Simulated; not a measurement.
# CoO3La, PBE +U: a self-consistent calculation at fixed positions

Program: an electronic-structure code (development build), plane waves with its own PAW datasets. The cell is a known structure type with other elements put in, at an estimated volume. It was generated, and needn't be a real material.

## Input

Lengths are in Å, energies in eV and positions fractional. Keys for the starting density, mixing and convergence are left out.

```yaml
crystal:
  lattice:
    - [3.94115264, 0.0, 0.0]
    - [0.0, 3.94115264, 0.0]
    - [0.0, 0.0, 3.94115264]
  atoms:
    - { symbol: Co, position: [0.0, 0.0, 0.0], spin: 4.0 }
    - { symbol: O, position: [0.5, 0.0, 0.0] }
    - { symbol: O, position: [0.0, 0.5, 0.0] }
    - { symbol: O, position: [0.0, 0.0, 0.5] }
    - { symbol: La, position: [0.5, 0.5, 0.5] }
kpoints:
  mp_grid: { grid: [5, 5, 5], shift: [0.5, 0.5, 0.5] }
magnetization:
  spin_polarized: true
scf:
  occupations: { method: fermi_dirac, width: 0.0201 }
hamiltonian:
  pseudopotentials: { kind: paw }
  xc: pbe
  hubbard:
    projectors: all-electron-ortho-atomic
    sites: [{ species: Co, l: d, u_eff: 3.56 }]
basis:
  ecutwfc: 420
```

## Result

- Free energy: -13080.1952 eV per cell, -2616.0390 eV per atom (its zero depends on the PAW datasets)
- Energy extrapolated to zero smearing: -13080.1942 eV per cell
- Valence electrons: 46
- k-points at the start of the run: 63 (the crystal's symmetry wasn't imposed)
- Spin: collinear
- Total spin moment of the cell: about 2.0 μB

Electrons near each atom are the smooth valence density's integral over a sphere (radii in Å: Co 1.39, O 0.95, La 1.40). The spheres may overlap, only waves up to 11 Å⁻¹ are summed, and the values aren't ionic charges. The spin moments are the program's own, from other spheres that don't overlap.

| Atom | Electrons | Spin moment, μB |
|---|---|---|
| Co 1 | 17.23 | 2.00 |
| O 2 | 5.65 | -0.05 |
| O 3 | 5.65 | -0.05 |
| O 4 | 5.65 | -0.05 |
| La 5 | 8.04 | 0.01 |

Eigenvalues of the Hubbard occupation matrices (spin up; spin down):

- Co 1 3d: 0.83 0.83 0.99 0.99 1.00; 0.10 0.22 0.22 0.99 0.99

Long-wave Fourier components of the smooth valence density, as its integral over the cell times exp(-iG·r), in electrons:

| h k l | d, Å | Re | Im |
|---|---|---|---|
| 0 0 1 | 3.941 | 13.2 | 0.00 |
| 0 1 0 | 3.941 | 13.2 | 0.00 |
| 1 0 0 | 3.941 | 13.2 | 0.00 |
| 0 1 1 | 2.787 | 11.2 | 0.00 |
| 0 1 -1 | 2.787 | 11.1 | 0.00 |
| 1 0 1 | 2.787 | 11.2 | 0.00 |
| 1 0 -1 | 2.787 | 11.1 | 0.00 |
| 1 1 0 | 2.787 | 11.2 | 0.00 |
| 1 -1 0 | 2.787 | 11.1 | 0.00 |
| 1 1 1 | 2.275 | -2.26 | 0.00 |
| 1 1 -1 | 2.275 | -2.31 | 0.00 |
| 1 -1 1 | 2.275 | -2.31 | 0.00 |
| 1 -1 -1 | 2.275 | -2.31 | 0.00 |
| 0 0 2 | 1.971 | 19.5 | 0.00 |

This state isn't known to be the ground state.
